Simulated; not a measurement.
# KF6Bi, r2SCAN: a self-consistent calculation at fixed positions

Program: an electronic-structure code (development build), plane waves with its own PAW datasets. The cell is a known structure type with other elements put in, at an estimated volume. It was generated, and needn't be a real material.

## Input

Lengths are in Å, energies in eV and positions fractional. Keys for the starting density, mixing and convergence are left out.

```yaml
crystal:
  lattice:
    - [3.855774, 2.226128, 2.682024]
    - [-3.855774, 2.226128, 2.682024]
    - [0.0, -4.452266, 2.682024]
  atoms:
    - { symbol: K, position: [0.5, 0.5, 0.5] }
    - { symbol: F, position: [0.716, 0.789, 0.103] }
    - { symbol: F, position: [0.103, 0.716, 0.789] }
    - { symbol: F, position: [0.789, 0.103, 0.716] }
    - { symbol: F, position: [0.284, 0.211, 0.897] }
    - { symbol: F, position: [0.897, 0.284, 0.211] }
    - { symbol: F, position: [0.211, 0.897, 0.284] }
    - { symbol: Bi, position: [0.0, 0.0, 0.0] }
kpoints:
  mp_grid: { grid: [4, 4, 4], shift: [0.0, 0.0, 0.0] }
magnetization:
  spin_polarized: false
scf:
  occupations: { method: fermi_dirac }
  lower_state_search: "off"
hamiltonian:
  pseudopotentials: { kind: paw }
  xc: r2scan
basis:
  ecutwfc: 500
```

## Result

- Free energy: -18812.7382 eV per cell, -2351.5923 eV per atom (its zero depends on the PAW datasets)
- Energy extrapolated to zero smearing: -18812.7382 eV per cell
- Valence electrons: 66
- k-points at the start of the run: 14
- Spin: not polarised

Electrons near each atom are the smooth valence density's integral over a sphere (radii in Å: K 1.40, F 0.96, Bi 1.40). The spheres may overlap, only waves up to 11 Å⁻¹ are summed, and the values aren't ionic charges.

| Atom | Electrons |
|---|---|
| K 1 | 7.77 |
| F 2 | 6.79 |
| F 3 | 6.79 |
| F 4 | 6.79 |
| F 5 | 6.79 |
| F 6 | 6.79 |
| F 7 | 6.79 |
| Bi 8 | 14.08 |

Long-wave Fourier components of the smooth valence density, as the integral over the cell of the density times exp(-iG·r), in electrons:

| h k l | d, Å | Re | Im |
|---|---|---|---|
| 0 0 1 | 5.139 | 15.1 | 0.00 |
| 0 1 0 | 5.139 | 15.1 | 0.00 |
| 1 0 0 | 5.139 | 15.1 | 0.00 |
| 1 0 -1 | 3.856 | 12.4 | 0.00 |
| 1 -1 0 | 3.856 | 12.4 | 0.00 |
| 0 1 -1 | 3.856 | 12.4 | 0.00 |
| 0 1 1 | 3.446 | 16.7 | 0.00 |
| 1 0 1 | 3.446 | 16.7 | 0.00 |
| 1 1 0 | 3.446 | 16.7 | 0.00 |
| 1 1 -1 | 3.084 | 9.59 | 0.00 |
| 1 -1 1 | 3.084 | 9.59 | 0.00 |
| 1 -1 -1 | 3.084 | 9.59 | 0.00 |
| 1 1 1 | 2.682 | -21.7 | 0.00 |
| 0 0 2 | 2.569 | -4.32 | 0.00 |

This state isn't known to be the ground state.
